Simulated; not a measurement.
# TlSc3B, r2SCAN: a self-consistent calculation at fixed positions

Program: an electronic-structure code (development build), plane waves with its own PAW datasets. The cell is strained, with displaced atoms. It was generated, and needn't be a real material.

## Input

Lengths are in Å, energies in eV and positions fractional. Keys for the starting density, mixing and convergence are left out.

```yaml
crystal:
  lattice:
    - [4.571957, -0.000351, -0.002561]
    - [-0.000351, 4.568551, 0.000585]
    - [-0.002561, 0.000585, 4.569899]
  atoms:
    - { symbol: Tl, position: [0.988582, 0.012176, 0.997416] }
    - { symbol: Sc, position: [0.006654, 0.488136, 0.511308] }
    - { symbol: Sc, position: [0.450219, 0.993956, 0.525541] }
    - { symbol: Sc, position: [0.516378, 0.498353, 0.0282] }
    - { symbol: B, position: [0.506711, 0.421743, 0.5119] }
kpoints:
  mp_grid: { grid: [4, 4, 4], shift: [0.0, 0.0, 0.0] }
magnetization:
  spin_polarized: false
scf:
  occupations: { method: fermi_dirac, width: 0.1204 }
  lower_state_search: "off"
hamiltonian:
  pseudopotentials: { kind: paw }
  xc: r2scan
basis:
  ecutwfc: 500
```

## Result

- Free energy: -18038.3582 eV per cell, -3607.6716 eV per atom (its zero depends on the PAW datasets)
- Energy extrapolated to zero smearing: -18038.2823 eV per cell
- Valence electrons: 49
- k-points at the start of the run: 36
- Spin: not polarised

Electrons near each atom are the smooth valence density's integral over a sphere (radii in Å: Tl 1.40, Sc 1.40, B 1.15). The spheres may overlap, only waves up to 11 Å⁻¹ are summed, and the values aren't ionic charges.

| Atom | Electrons |
|---|---|
| Tl 1 | 11.48 |
| Sc 2 | 9.63 |
| Sc 3 | 9.80 |
| Sc 4 | 9.62 |
| B 5 | 3.13 |

Long-wave Fourier components of the smooth valence density, as its integral over the cell times exp(-iG·r), in electrons:

| h k l | d, Å | Re | Im |
|---|---|---|---|
| 1 0 0 | 4.572 | -0.56 | -1.26 |
| 0 0 1 | 4.570 | -0.98 | 0.78 |
| 0 1 0 | 4.569 | -0.65 | -2.33 |
| 1 0 -1 | 3.234 | 1.90 | 2.81 |
| 1 -1 0 | 3.232 | 2.53 | -1.59 |
| 1 1 0 | 3.231 | 2.77 | -2.34 |
| 0 1 1 | 3.231 | 2.57 | 2.25 |
| 0 1 -1 | 3.231 | 2.46 | -1.32 |
| 1 0 1 | 3.230 | 2.82 | 4.07 |
| 1 -1 -1 | 2.640 | 21.0 | 3.80 |
| 1 1 -1 | 2.639 | 20.9 | 3.06 |
| 1 1 1 | 2.638 | 21.3 | -1.05 |
| 1 -1 1 | 2.638 | 21.3 | -0.35 |
| 2 0 0 | 2.286 | 18.9 | 2.10 |

This state isn't known to be the ground state.
